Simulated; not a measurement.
# TiPd3CoPt2Cr, a composed functional +U: a self-consistent calculation at fixed positions

Program: an electronic-structure code (development build), plane waves with its own PAW datasets. The cell is a stack of two films. It was generated, and needn't be a real material.

## Input

Lengths are in Å, energies in eV and positions fractional. Keys for the starting density, mixing and convergence are left out.

```yaml
crystal:
  lattice:
    - [3.810893, 0.001451, 0.022039]
    - [0.001437, 3.879982, -0.008695]
    - [0.048097, -0.019159, 8.521458]
  atoms:
    - { symbol: Ti, position: [0.066224, 0.802146, 0.348965], spin: 1.0 }
    - { symbol: Pd, position: [0.560966, 0.804429, 0.119606], spin: 1.0 }
    - { symbol: Pd, position: [0.545718, 0.293576, 0.331538], spin: 1.0 }
    - { symbol: Pd, position: [0.0566, 0.288633, 0.12459], spin: 1.0 }
    - { symbol: Co, position: [0.039024, 0.668024, 0.635996], spin: 3.0 }
    - { symbol: Pt, position: [0.998398, 0.153739, 0.871664] }
    - { symbol: Pt, position: [0.472953, 0.190637, 0.637476] }
    - { symbol: Cr, position: [0.474214, 0.67314, 0.862729], spin: 3.0 }
kpoints:
  mp_grid: { grid: [5, 5, 2], shift: [0.0, 0.5, 0.5] }
magnetization:
  spin_polarized: true
scf:
  occupations: { method: fermi_dirac }
hamiltonian:
  pseudopotentials: { kind: paw }
  xc: { exchange: { pbe: 0.16, slater: 0.84 }, correlation: pbe }
  hubbard:
    projectors: all-electron-ortho-atomic
    sites:
      - { species: Co, l: d, u_eff: 6.92 }
      - { species: Cr, l: d, u_eff: 4.88 }
      - { species: Ti, l: d, u_eff: 3.52 }
basis:
  ecutwfc: 420
```

## Result

- Free energy: -55678.0854 eV per cell, -6959.7607 eV per atom (its zero depends on the PAW datasets)
- Energy extrapolated to zero smearing: -55677.9890 eV per cell
- Valence electrons: 133
- k-points at the start of the run: 25
- Spin: collinear
- Total spin moment of the cell: about 3.1 μB

Electrons near each atom are the smooth valence density's integral over a sphere (radii in Å: Ti 1.40, Pd 1.40, Co 1.39, Pt 1.40, Cr 1.40). The spheres may overlap, only waves up to 11 Å⁻¹ are summed, and the values aren't ionic charges. The spin moments are the program's own, from other spheres that don't overlap.

| Atom | Electrons | Spin moment, μB |
|---|---|---|
| Ti 1 | 10.80 | 0.99 |
| Pd 2 | 17.55 | -0.07 |
| Pd 3 | 17.52 | -0.12 |
| Pd 4 | 17.76 | -0.08 |
| Co 5 | 16.53 | -1.93 |
| Pt 6 | 17.22 | -0.09 |
| Pt 7 | 16.96 | -0.11 |
| Cr 8 | 13.50 | 3.39 |

Long-wave Fourier components of the smooth valence density, as its integral over the cell times exp(-iG·r), in electrons:

| h k l | d, Å | Re | Im |
|---|---|---|---|
| 0 0 1 | 8.521 | 8.26 | -0.11 |
| 0 0 2 | 4.261 | -15.7 | -10.9 |
| 0 1 0 | 3.880 | 0.70 | -6.73 |
| 1 0 0 | 3.811 | -2.07 | -6.45 |
| 0 1 -1 | 3.537 | 9.34 | 0.40 |
| 0 1 1 | 3.525 | -0.56 | 0.38 |
| 1 0 1 | 3.494 | 8.70 | 9.23 |
| 1 0 -1 | 3.464 | -3.11 | -3.32 |
| 0 1 -2 | 2.875 | -2.55 | 0.83 |
| 0 1 2 | 2.862 | 6.00 | 5.71 |
| 1 0 2 | 2.857 | 0.64 | -3.11 |
| 0 0 3 | 2.840 | 6.32 | 5.56 |
| 1 0 -2 | 2.824 | 6.77 | 4.06 |
| 1 1 0 | 2.720 | -0.19 | 1.98 |

This state isn't known to be the ground state.
